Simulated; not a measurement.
# Eu3Ga4Ni4, r2SCAN: a self-consistent calculation at fixed positions

Program: an electronic-structure code (development build), plane waves with its own PAW datasets. The cell matches entry 1524287 of the Crystallography Open Database, at 1.049 times its volume per atom.

## Input

Lengths are in Å, energies in eV and positions fractional. Keys for the starting density, mixing and convergence are left out.

```yaml
crystal:
  lattice:
    - [-3.8132256, 3.8132256, 3.8132256]
    - [3.8132256, -3.8132256, 3.8132256]
    - [3.8132256, 3.8132256, -3.8132256]
  atoms:
    - { symbol: Eu, position: [0.0, 0.5, 0.5] }
    - { symbol: Eu, position: [0.5, 0.0, 0.5] }
    - { symbol: Eu, position: [0.5, 0.5, 0.0] }
    - { symbol: Ga, position: [0.58, 0.58, 0.58] }
    - { symbol: Ga, position: [0.42, 0.0, 0.0] }
    - { symbol: Ga, position: [0.0, 0.0, 0.42] }
    - { symbol: Ga, position: [0.0, 0.42, 0.0] }
    - { symbol: Ni, position: [0.24, 0.24, 0.24] }
    - { symbol: Ni, position: [0.76, 0.0, 0.0] }
    - { symbol: Ni, position: [0.0, 0.0, 0.76] }
    - { symbol: Ni, position: [0.0, 0.76, 0.0] }
kpoints:
  mp_grid: { grid: [4, 4, 4], shift: [0.5, 0.5, 0.5] }
magnetization:
  spin_polarized: false
scf:
  occupations: { method: methfessel_paxton, width: 0.0197 }
hamiltonian:
  pseudopotentials: { kind: paw }
  xc: r2scan
basis:
  ecutwfc: 500
```

## Result

- Free energy: -64865.2533 eV per cell, -5896.8412 eV per atom (its zero depends on the PAW datasets)
- Energy extrapolated to zero smearing: -64865.2530 eV per cell
- Valence electrons: 175
- k-points at the start of the run: 32 (the crystal's symmetry wasn't imposed)
- Spin: not polarised

Electrons near each atom are the smooth valence density's integral over a sphere (radii in Å: Eu 1.40, Ga 1.40, Ni 1.38). The spheres may overlap, only waves up to 11 Å⁻¹ are summed, and the values aren't ionic charges.

| Atom | Electrons |
|---|---|
| Eu 1 | 14.71 |
| Eu 2 | 14.71 |
| Eu 3 | 14.71 |
| Ga 4 | 12.10 |
| Ga 5 | 12.10 |
| Ga 6 | 12.10 |
| Ga 7 | 12.10 |
| Ni 8 | 17.69 |
| Ni 9 | 17.69 |
| Ni 10 | 17.69 |
| Ni 11 | 17.69 |

Long-wave Fourier components of the smooth valence density, as its integral over the cell times exp(-iG·r), in electrons:

| h k l | d, Å | Re | Im |
|---|---|---|---|
| 1 0 -1 | 5.393 | 24.0 | 0.01 |
| 1 -1 0 | 5.393 | 24.0 | 0.00 |
| 0 0 1 | 5.393 | 24.0 | 0.01 |
| 0 1 0 | 5.393 | 24.0 | 0.00 |
| 0 1 -1 | 5.393 | 24.0 | 0.00 |
| 1 0 0 | 5.393 | 24.0 | -0.01 |
| 1 -1 -1 | 3.813 | 2.27 | 0.00 |
| 1 1 -1 | 3.813 | 2.27 | 0.00 |
| 1 -1 1 | 3.813 | 2.27 | 0.00 |
| 2 -1 -1 | 3.114 | -10.2 | -9.30 |
| 0 1 1 | 3.114 | -10.2 | 9.30 |
| 0 1 -2 | 3.114 | -10.2 | 9.30 |
| 0 2 -1 | 3.114 | -10.2 | -9.30 |
| 1 0 1 | 3.114 | -10.2 | 9.30 |

This state isn't known to be the ground state.
